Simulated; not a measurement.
# ZrRh, r2SCAN: a self-consistent calculation at fixed positions

Program: an electronic-structure code (development build), plane waves with its own PAW datasets. The cell matches entry 1523579 of the Crystallography Open Database, at 0.999 times its volume per atom.

## Input

Lengths are in Å, energies in eV and positions fractional. Keys for the starting density, mixing and convergence are left out.

```yaml
crystal:
  lattice:
    - [3.29437471, 0.0, 0.0]
    - [0.0, 3.29437471, 0.0]
    - [0.0, 0.0, 3.29437471]
  atoms:
    - { symbol: Zr, position: [0.5, 0.5, 0.5] }
    - { symbol: Rh, position: [0.0, 0.0, 0.0] }
kpoints:
  mp_grid: { grid: [6, 6, 6], shift: [0.0, 0.0, 0.0] }
magnetization:
  spin_polarized: false
scf:
  occupations: { method: tetrahedron }
  lower_state_search: "off"
hamiltonian:
  pseudopotentials: { kind: paw }
  xc: r2scan
basis:
  ecutwfc: 500
```

## Result

- Free energy: -10611.8958 eV per cell, -5305.9479 eV per atom (its zero depends on the PAW datasets)
- Valence electrons: 29
- k-points at the start of the run: 20
- Spin: not polarised

Electrons near each atom are the smooth valence density's integral over a sphere (radii in Å: Zr 1.40, Rh 1.40). The spheres may overlap, only waves up to 11 Å⁻¹ are summed, and the values aren't ionic charges.

| Atom | Electrons |
|---|---|
| Zr 1 | 10.02 |
| Rh 2 | 16.39 |

Long-wave Fourier components of the smooth valence density, as its integral over the cell times exp(-iG·r), in electrons:

| h k l | d, Å | Re | Im |
|---|---|---|---|
| 0 0 1 | 3.294 | 5.07 | 0.00 |
| 0 1 0 | 3.294 | 5.07 | 0.00 |
| 1 0 0 | 3.294 | 5.07 | 0.00 |
| 0 1 1 | 2.329 | 12.3 | 0.00 |
| 0 1 -1 | 2.329 | 12.3 | 0.00 |
| 1 0 1 | 2.329 | 12.3 | 0.00 |
| 1 0 -1 | 2.329 | 12.3 | 0.00 |
| 1 1 0 | 2.329 | 12.3 | 0.00 |
| 1 -1 0 | 2.329 | 12.3 | 0.00 |
| 1 1 1 | 1.902 | 3.19 | 0.00 |
| 1 1 -1 | 1.902 | 3.19 | 0.00 |
| 1 -1 1 | 1.902 | 3.19 | 0.00 |
| 1 -1 -1 | 1.902 | 3.19 | 0.00 |
| 0 0 2 | 1.647 | 6.61 | 0.00 |

This state isn't known to be the ground state.
